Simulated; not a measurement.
# AgMgAs, r2SCAN: a self-consistent calculation at fixed positions

Program: an electronic-structure code (development build), plane waves with its own PAW datasets. The cell matches entry 1509198 of the Crystallography Open Database, at 1.036 times its volume per atom.

## Input

Lengths are in Å, energies in eV and positions fractional. Keys for the starting density, mixing and convergence are left out.

```yaml
crystal:
  lattice:
    - [0.0, 3.156969, 3.156969]
    - [3.156969, 0.0, 3.156969]
    - [3.156969, 3.156969, 0.0]
  atoms:
    - { symbol: Ag, position: [0.25, 0.25, 0.25] }
    - { symbol: Mg, position: [0.0, 0.0, 0.0] }
    - { symbol: As, position: [0.5, 0.5, 0.5] }
kpoints:
  mp_grid: { grid: [5, 5, 5], shift: [0.0, 0.0, 0.0] }
magnetization:
  spin_polarized: false
scf:
  occupations: { method: fermi_dirac }
  lower_state_search: "off"
hamiltonian:
  pseudopotentials: { kind: paw }
  xc: r2scan
basis:
  ecutwfc: 500
```

## Result

- Free energy: -14395.6394 eV per cell, -4798.5465 eV per atom (its zero depends on the PAW datasets)
- Energy extrapolated to zero smearing: -14395.6333 eV per cell
- Valence electrons: 44
- k-points at the start of the run: 10
- Spin: not polarised

Electrons near each atom are the smooth valence density's integral over a sphere (radii in Å: Ag 1.40, Mg 1.40, As 1.40). The spheres may overlap, only waves up to 11 Å⁻¹ are summed, and the values aren't ionic charges.

| Atom | Electrons |
|---|---|
| Ag 1 | 18.24 |
| Mg 2 | 8.84 |
| As 3 | 14.06 |

Long-wave Fourier components of the smooth valence density, as its integral over the cell times exp(-iG·r), in electrons:

| h k l | d, Å | Re | Im |
|---|---|---|---|
| 0 0 1 | 3.645 | -3.71 | -14.3 |
| 0 1 0 | 3.645 | -3.71 | -14.3 |
| 1 0 0 | 3.645 | -3.71 | -14.3 |
| 1 1 1 | 3.645 | -3.71 | 14.3 |
| 0 1 1 | 3.157 | 4.49 | 0.00 |
| 1 0 1 | 3.157 | 4.49 | 0.00 |
| 1 1 0 | 3.157 | 4.49 | 0.00 |
| 0 1 -1 | 2.232 | 23.6 | 0.00 |
| 1 0 -1 | 2.232 | 23.6 | 0.00 |
| 1 1 2 | 2.232 | 23.6 | 0.00 |
| 1 -1 0 | 2.232 | 23.6 | 0.00 |
| 1 2 1 | 2.232 | 23.6 | 0.00 |
| 2 1 1 | 2.232 | 23.6 | 0.00 |
| 1 1 -1 | 1.904 | -1.15 | -7.72 |

This state isn't known to be the ground state.
